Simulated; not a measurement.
# SmYb, HSE06: a self-consistent calculation at fixed positions

Program: an electronic-structure code (development build), plane waves with its own PAW datasets. The cell is a crystal's, with a point defect. It was generated, and needn't be a real material.

## Input

Lengths are in Å, energies in eV and positions fractional. Keys for the starting density, mixing and convergence are left out.

```yaml
crystal:
  lattice:
    - [3.157366, -0.00513, 0.001974]
    - [-1.583126, 2.734508, -0.002989]
    - [0.003158, -0.003698, 5.06148]
  atoms:
    - { symbol: Sm, position: [0.322681, 0.666559, 0.262505], spin: 5.0 }
    - { symbol: Yb, position: [0.676391, 0.343871, 0.746718], spin: 1.0 }
kpoints:
  mp_grid: { grid: [4, 4, 2], shift: [0, 0, 0] }
magnetization:
  spin_polarized: true
scf:
  occupations: { method: cold, width: 0.022 }
hamiltonian:
  pseudopotentials: { kind: paw }
  xc: hse06
basis:
  ecutwfc: 420
```

## Result

The hybrid ran on the mesh above. Its free energy and density were then corrected to a 7×7×4 mesh, by adding the change that a PBE run showed between the two meshes.

- Free energy: -22037.8464 eV per cell, -11018.9232 eV per atom (its zero depends on the PAW datasets)
- Valence electrons: 40
- k-points at the start of the run: 20
- Spin: collinear
- Total spin moment of the cell: about 6.2 μB

Electrons near each atom are the smooth valence density's integral over a sphere (radii in Å: Sm 1.40, Yb 1.40). The spheres may overlap, only waves up to 11 Å⁻¹ are summed, and the values aren't ionic charges. The spin moments are the program's own, from other spheres that don't overlap.

| Atom | Electrons | Spin moment, μB |
|---|---|---|
| Sm 1 | 14.23 | 5.83 |
| Yb 2 | 22.48 | 0.05 |

Long-wave Fourier components of the smooth valence density, as its integral over the cell times exp(-iG·r), in electrons:

| h k l | d, Å | Re | Im |
|---|---|---|---|
| 0 0 1 | 5.061 | -1.42 | 8.06 |
| 1 -1 0 | 2.738 | -12.1 | -6.88 |
| 0 1 0 | 2.732 | -12.6 | -6.02 |
| 1 0 0 | 2.730 | -10.4 | 6.77 |
| 0 0 2 | 2.531 | -21.9 | 0.54 |
| 1 -1 1 | 2.410 | 18.5 | -3.44 |
| 1 -1 -1 | 2.406 | -17.5 | 3.05 |
| 0 1 -1 | 2.406 | -17.3 | 4.26 |
| 1 0 1 | 2.403 | -18.4 | -3.10 |
| 0 1 1 | 2.403 | 18.1 | -4.70 |
| 1 0 -1 | 2.402 | 19.1 | 3.55 |
| 1 -1 2 | 1.860 | 6.98 | 5.70 |
| 0 1 -2 | 1.858 | 9.38 | 5.40 |
| 1 -1 -2 | 1.857 | 8.94 | 6.04 |

This state isn't known to be the ground state. A hybrid can settle in a wrong state on a partly filled d or f shell, so these values are doubtful.
